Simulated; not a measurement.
# Be8B2, PBE: a self-consistent calculation at fixed positions

Program: an electronic-structure code (development build), plane waves with its own PAW datasets. The cell is a slab in vacuum. It was generated, and needn't be a real material.

## Input

Lengths are in Å, energies in eV and positions fractional. Keys for the starting density, mixing and convergence are left out.

```yaml
crystal:
  lattice:
    - [3.360228, 0.0, 0.0]
    - [-0.001394, -3.358075, 0.0]
    - [0.0, 0.0, 23.30309659]
  atoms:
    - { symbol: Be, position: [0.008193, 0.035684, 0.42308893] }
    - { symbol: Be, position: [0.449049, 0.55578, 0.42791178] }
    - { symbol: Be, position: [0.514274, 0.021326, 0.56885754] }
    - { symbol: Be, position: [0.98709, 0.468245, 0.58163338] }
    - { symbol: B, position: [0.553698, 0.97214, 0.47320492] }
    - { symbol: B, position: [0.968941, 0.54123, 0.36475839] }
    - { symbol: Be, position: [0.009926, 0.025614, 0.52960632] }
    - { symbol: Be, position: [0.448373, 0.514895, 0.51188039] }
    - { symbol: Be, position: [0.502847, 0.434624, 0.63447969] }
    - { symbol: Be, position: [0.980566, 0.054714, 0.63524161] }
kpoints:
  mp_grid: { grid: [5, 5, 1], shift: [0.5, 0.5, 0.0] }
magnetization:
  spin_polarized: false
scf:
  occupations: { method: gaussian, width: 0.123 }
  lower_state_search: "off"
hamiltonian:
  pseudopotentials: { kind: paw }
  xc: pbe
efield:
  axis: 3
  dipole_correction: true
basis:
  ecutwfc: 420
```

## Result

- Free energy: -1046.4329 eV per cell, -104.6433 eV per atom (its zero depends on the PAW datasets)
- Energy extrapolated to zero smearing: -1046.4128 eV per cell
- Valence electrons: 22
- k-points at the start of the run: 13
- Spin: not polarised

Electrons near each atom are the smooth valence density's integral over a sphere (radii in Å: Be 1.31, B 1.15). The spheres may overlap, only waves up to 11 Å⁻¹ are summed, and the values aren't ionic charges.

| Atom | Electrons |
|---|---|
| Be 1 | 2.12 |
| Be 2 | 2.36 |
| Be 3 | 2.61 |
| Be 4 | 2.64 |
| B 5 | 3.09 |
| B 6 | 2.19 |
| Be 7 | 2.59 |
| Be 8 | 2.57 |
| Be 9 | 2.00 |
| Be 10 | 2.04 |

Long-wave Fourier components of the smooth valence density, as its integral over the cell times exp(-iG·r), in electrons:

| h k l | d, Å | Re | Im |
|---|---|---|---|
| 0 0 1 | 23.303 | -18.3 | 0.73 |
| 0 0 2 | 11.652 | 9.77 | -0.88 |
| 0 0 3 | 7.768 | -1.55 | 0.44 |
| 0 0 4 | 5.826 | -2.51 | 0.12 |
| 0 0 5 | 4.661 | 2.25 | -0.46 |
| 0 0 6 | 3.884 | -0.15 | 0.57 |
| 1 0 0 | 3.360 | -0.09 | 0.57 |
| 0 1 0 | 3.358 | 0.34 | -0.22 |
| 0 0 7 | 3.329 | -1.29 | -0.67 |
| 1 0 1 | 3.326 | 0.65 | -1.01 |
| 1 0 -1 | 3.326 | 0.51 | 0.17 |
| 0 1 1 | 3.324 | 0.28 | 0.82 |
| 0 1 -1 | 3.324 | -1.74 | -0.64 |
| 1 0 2 | 3.229 | -1.73 | 0.65 |

This state isn't known to be the ground state.
